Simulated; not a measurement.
# ThBa2Cu2S5, CAM-B3LYP: a self-consistent calculation at fixed positions

Program: an electronic-structure code (development build), plane waves with its own PAW datasets. The cell is strained, with displaced atoms. It was generated, and needn't be a real material.

## Input

Lengths are in Å, energies in eV and positions fractional. Keys for the starting density, mixing and convergence are left out.

```yaml
crystal:
  lattice:
    - [0.014297, 4.127936, -0.011807]
    - [6.831043, -2.040415, -0.070919]
    - [-2.616253, 2.078745, -8.36232]
  atoms:
    - { symbol: Th, position: [0.058003, 0.995014, 0.993429] }
    - { symbol: Ba, position: [0.170499, 0.645558, 0.293148] }
    - { symbol: Ba, position: [0.848449, 0.359381, 0.703127] }
    - { symbol: Cu, position: [0.592309, 0.802343, 0.689301] }
    - { symbol: Cu, position: [0.467818, 0.17249, 0.300266] }
    - { symbol: S, position: [0.152214, 0.96563, 0.680826] }
    - { symbol: S, position: [0.853585, 0.009655, 0.310318] }
    - { symbol: S, position: [0.368232, 0.686362, 0.924265] }
    - { symbol: S, position: [0.626158, 0.294913, 0.065602] }
    - { symbol: S, position: [0.50382, 0.503196, 0.498909] }
kpoints:
  mp_grid: { grid: [3, 2, 1], shift: [0, 0, 0] }
magnetization:
  spin_polarized: false
scf:
  occupations: { method: gaussian, width: 0.0266 }
hamiltonian:
  pseudopotentials: { kind: paw }
  xc: cam_b3lyp
basis:
  ecutwfc: 420
```

## Result

The hybrid ran on the mesh above. Its free energy and density were then corrected to a 5×3×2 mesh, by adding the change that a BLYP run showed between the two meshes.

- Free energy: -43038.4214 eV per cell, -4303.8421 eV per atom (its zero depends on the PAW datasets)
- Valence electrons: 100
- k-points at the start of the run: 4
- Spin: not polarised

Electrons near each atom are the smooth valence density's integral over a sphere (radii in Å: Th 1.40, Ba 1.40, Cu 1.40, S 1.32). The spheres may overlap, only waves up to 11 Å⁻¹ are summed, and the values aren't ionic charges.

| Atom | Electrons |
|---|---|
| Th 1 | 8.48 |
| Ba 2 | 7.33 |
| Ba 3 | 7.34 |
| Cu 4 | 18.79 |
| Cu 5 | 18.65 |
| S 6 | 5.50 |
| S 7 | 5.49 |
| S 8 | 5.49 |
| S 9 | 5.47 |
| S 10 | 5.54 |

Long-wave Fourier components of the smooth valence density, as the integral over the cell of the density times exp(-iG·r), in electrons:

| h k l | d, Å | Re | Im |
|---|---|---|---|
| 0 0 1 | 8.385 | -7.16 | 0.10 |
| 0 1 0 | 6.547 | 15.2 | 2.26 |
| 0 1 -1 | 6.082 | 29.3 | 1.08 |
| 0 1 1 | 4.561 | -21.5 | -4.36 |
| 0 0 2 | 4.193 | -24.3 | -1.25 |
| 0 1 -2 | 4.111 | -19.2 | -1.13 |
| 1 0 0 | 3.913 | -23.1 | 3.07 |
| 1 -1 1 | 3.905 | -25.2 | 4.55 |
| 1 0 1 | 3.773 | -0.18 | -1.29 |
| 1 -1 0 | 3.748 | -1.14 | -1.81 |
| 0 2 -1 | 3.400 | 30.6 | 2.76 |
| 1 -1 2 | 3.362 | 21.2 | -5.52 |
| 1 0 -1 | 3.356 | 20.8 | -6.56 |
| 0 2 0 | 3.273 | -13.5 | -2.71 |

This state isn't known to be the ground state.
